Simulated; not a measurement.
# Na2Br12YCs4, BLYP: a self-consistent calculation at fixed positions

Program: an electronic-structure code (development build), plane waves with its own PAW datasets. The cell is a crystal's, with a point defect. It was generated, and needn't be a real material.

## Input

Lengths are in Å, energies in eV and positions fractional. Keys for the starting density, mixing and convergence are left out.

```yaml
crystal:
  lattice:
    - [-5.741979, -0.085755, 5.494012]
    - [5.858011, 0.006221, 5.610044]
    - [0.091976, 11.366729, -0.079533]
  atoms:
    - { symbol: Na, position: [0.996288, 0.996221, 0.497607] }
    - { symbol: Na, position: [0.494566, 0.503153, 0.997917] }
    - { symbol: Br, position: [0.256361, 0.739002, 0.495314] }
    - { symbol: Br, position: [0.757145, 0.245211, 2.7e-05] }
    - { symbol: Br, position: [0.999442, 0.00459, 0.243161] }
    - { symbol: Br, position: [0.50233, 0.504022, 0.743538] }
    - { symbol: Br, position: [0.249682, 0.759993, 0.000962] }
    - { symbol: Br, position: [0.742596, 0.250026, 0.501562] }
    - { symbol: Br, position: [0.008012, 0.004196, 0.753709] }
    - { symbol: Br, position: [0.500451, 0.497862, 0.25252] }
    - { symbol: Br, position: [0.239402, 0.240388, 0.997475] }
    - { symbol: Br, position: [0.741092, 0.743806, 0.499921] }
    - { symbol: Br, position: [0.247082, 0.252783, 0.496859] }
    - { symbol: Br, position: [0.749705, 0.752164, 0.00338] }
    - { symbol: "Y", position: [0.005334, 0.998358, 0.001779] }
    - { symbol: Cs, position: [0.998023, 0.50665, 0.249594] }
    - { symbol: Cs, position: [0.499339, 0.999475, 0.745639] }
    - { symbol: Cs, position: [0.994824, 0.497077, 0.747322] }
    - { symbol: Cs, position: [0.506246, 0.00115, 0.250328] }
kpoints:
  mp_grid: { grid: [3, 3, 2], shift: [0.0, 0.0, 0.5] }
magnetization:
  spin_polarized: false
scf:
  occupations: { method: cold, width: 0.0271 }
  lower_state_search: "off"
hamiltonian:
  pseudopotentials: { kind: paw }
  xc: blyp
basis:
  ecutwfc: 420
```

## Result

- Free energy: -63162.5227 eV per cell, -3324.3433 eV per atom (its zero depends on the PAW datasets)
- Energy extrapolated to zero smearing: -63162.5210 eV per cell
- Valence electrons: 149
- k-points at the start of the run: 9
- Spin: not polarised

Electrons near each atom are the smooth valence density's integral over a sphere (radii in Å: Na 1.40, Br 1.40, Y 1.40, Cs 1.40). The spheres may overlap, only waves up to 11 Å⁻¹ are summed, and the values aren't ionic charges.

| Atom | Electrons |
|---|---|
| Na 1 | 8.29 |
| Na 2 | 8.28 |
| Br 3 | 5.91 |
| Br 4 | 6.09 |
| Br 5 | 6.11 |
| Br 6 | 5.94 |
| Br 7 | 6.11 |
| Br 8 | 5.92 |
| Br 9 | 6.10 |
| Br 10 | 5.94 |
| Br 11 | 6.14 |
| Br 12 | 5.91 |
| Br 13 | 5.90 |
| Br 14 | 6.11 |
| Y 15 | 8.82 |
| Cs 16 | 6.66 |
| Cs 17 | 6.66 |
| Cs 18 | 6.66 |
| Cs 19 | 6.66 |

Long-wave Fourier components of the smooth valence density, as its integral over the cell times exp(-iG·r), in electrons:

| h k l | d, Å | Re | Im |
|---|---|---|---|
| 0 0 1 | 11.365 | 9.86 | -0.47 |
| 0 1 0 | 8.103 | 9.70 | 0.31 |
| 1 0 0 | 7.938 | 9.30 | 0.02 |
| 0 1 1 | 6.601 | -4.57 | -0.23 |
| 0 1 -1 | 6.595 | -5.51 | 0.37 |
| 1 0 -1 | 6.574 | -5.43 | -0.43 |
| 1 0 1 | 6.443 | -4.97 | -1.07 |
| 1 -1 0 | 5.798 | 21.4 | 0.66 |
| 0 0 2 | 5.682 | 21.3 | -0.49 |
| 1 1 0 | 5.551 | 21.4 | -1.49 |
| 1 -1 -1 | 5.199 | 8.10 | -0.26 |
| 1 -1 1 | 5.131 | 8.31 | -0.46 |
| 1 1 -1 | 5.016 | 6.82 | -1.24 |
| 1 1 1 | 4.960 | 9.41 | -1.45 |

This state isn't known to be the ground state.
